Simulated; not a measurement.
# AgTl2Ti, r2SCAN: a self-consistent calculation at fixed positions

Program: an electronic-structure code (development build), plane waves with its own PAW datasets. The cell is a known structure type with other elements put in, at an estimated volume. It was generated, and needn't be a real material.

## Input

Lengths are in Å, energies in eV and positions fractional. Keys for the starting density, mixing and convergence are left out.

```yaml
crystal:
  lattice:
    - [4.277875, 0.0, 0.0]
    - [0.0, 4.277875, 0.0]
    - [0.0, 0.0, 4.185101]
  atoms:
    - { symbol: Ag, position: [0.0, 0.0, 0.0] }
    - { symbol: Tl, position: [0.0, 0.5, 0.5] }
    - { symbol: Tl, position: [0.5, 0.0, 0.5] }
    - { symbol: Ti, position: [0.5, 0.5, 0.0] }
kpoints:
  mp_grid: { grid: [4, 4, 4], shift: [0.0, 0.0, 0.0] }
magnetization:
  spin_polarized: false
scf:
  occupations: { method: tetrahedron }
  lower_state_search: "off"
hamiltonian:
  pseudopotentials: { kind: paw }
  xc: r2scan
basis:
  ecutwfc: 500
```

## Result

- Free energy: -33024.7363 eV per cell, -8256.1841 eV per atom (its zero depends on the PAW datasets)
- Valence electrons: 57
- k-points at the start of the run: 18
- Spin: not polarised

Electrons near each atom are the smooth valence density's integral over a sphere (radii in Å: Ag 1.40, Tl 1.40, Ti 1.40). The spheres may overlap, only waves up to 11 Å⁻¹ are summed, and the values aren't ionic charges.

| Atom | Electrons |
|---|---|
| Ag 1 | 18.19 |
| Tl 2 | 11.53 |
| Tl 3 | 11.53 |
| Ti 4 | 10.69 |

Long-wave Fourier components of the smooth valence density, as its integral over the cell times exp(-iG·r), in electrons:

| h k l | d, Å | Re | Im |
|---|---|---|---|
| 0 1 0 | 4.278 | 6.23 | 0.00 |
| 1 0 0 | 4.278 | 6.23 | 0.00 |
| 0 0 1 | 4.185 | 5.92 | 0.00 |
| 1 1 0 | 3.025 | 5.96 | 0.00 |
| 1 -1 0 | 3.025 | 5.96 | 0.00 |
| 0 1 1 | 2.992 | 5.45 | 0.00 |
| 0 1 -1 | 2.992 | 5.45 | 0.00 |
| 1 0 1 | 2.992 | 5.45 | 0.00 |
| 1 0 -1 | 2.992 | 5.45 | 0.00 |
| 1 1 1 | 2.452 | 27.4 | 0.00 |
| 1 1 -1 | 2.452 | 27.4 | 0.00 |
| 1 -1 1 | 2.452 | 27.4 | 0.00 |
| 1 -1 -1 | 2.452 | 27.4 | 0.00 |
| 0 2 0 | 2.139 | 22.9 | 0.00 |

This state isn't known to be the ground state.
